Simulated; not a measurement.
# Hf2Rh4, PBE with spin-orbit coupling: a self-consistent calculation at fixed positions

Program: an electronic-structure code (development build), plane waves with its own PAW datasets. The cell is a known structure type with other elements put in, then strained and with its atoms displaced. It was generated, and needn't be a real material.

## Input

Lengths are in Å, energies in eV and positions fractional. Keys for the starting density, mixing and convergence are left out.

```yaml
crystal:
  lattice:
    - [-0.004366, 3.55525, 3.550732]
    - [3.552727, -0.002956, 3.549322]
    - [3.552859, 3.553971, -0.003088]
  atoms:
    - { symbol: Hf, position: [0.96466, 0.990005, 0.055892] }
    - { symbol: Hf, position: [0.263848, 0.24321, 0.237754] }
    - { symbol: Rh, position: [0.632205, 0.634156, 0.610563] }
    - { symbol: Rh, position: [0.154206, 0.628854, 0.629185] }
    - { symbol: Rh, position: [0.564807, 0.681059, 0.12687] }
    - { symbol: Rh, position: [0.587659, 0.142505, 0.671942] }
kpoints:
  mp_grid: { grid: [5, 5, 5], shift: [0.0, 0.0, 0.0] }
magnetization:
  noncollinear: true
  spin_orbit: true
scf:
  occupations: { method: fermi_dirac }
hamiltonian:
  pseudopotentials: { kind: paw_fr }
  xc: pbe
basis:
  ecutwfc: 420
```

## Result

- Free energy: -57100.1418 eV per cell, -9516.6903 eV per atom (its zero depends on the PAW datasets)
- Energy extrapolated to zero smearing: -57100.0459 eV per cell
- Valence electrons: 120
- k-points at the start of the run: 63
- Spin: spinor wavefunctions, with every site's spin moment under 0.01 μB

Electrons near each atom are the smooth valence density's integral over a sphere (radii in Å: Hf 1.40, Rh 1.40). The spheres may overlap, only waves up to 11 Å⁻¹ are summed, and the values aren't ionic charges.

| Atom | Electrons |
|---|---|
| Hf 1 | 24.13 |
| Hf 2 | 24.19 |
| Rh 3 | 16.84 |
| Rh 4 | 16.93 |
| Rh 5 | 16.97 |
| Rh 6 | 16.94 |

Long-wave Fourier components of the smooth valence density, as its integral over the cell times exp(-iG·r), in electrons:

| h k l | d, Å | Re | Im |
|---|---|---|---|
| 1 0 0 | 4.107 | -6.43 | -5.00 |
| 0 0 1 | 4.105 | 4.75 | -7.46 |
| 0 1 0 | 4.105 | 6.31 | 1.76 |
| 1 1 1 | 4.100 | -1.83 | 4.51 |
| 1 0 1 | 3.556 | -2.19 | -3.33 |
| 0 1 1 | 3.555 | 8.26 | -9.55 |
| 1 1 0 | 3.552 | -0.72 | 5.98 |
| 1 -1 0 | 2.516 | 28.3 | 4.92 |
| 1 0 -1 | 2.514 | 27.2 | 7.03 |
| 0 1 -1 | 2.514 | 29.6 | 5.65 |
| 1 1 2 | 2.513 | 27.7 | -11.6 |
| 2 1 1 | 2.512 | 30.2 | 9.77 |
| 1 2 1 | 2.511 | 29.9 | -1.03 |
| 1 -1 -1 | 2.145 | 15.8 | 33.6 |

This state isn't known to be the ground state.
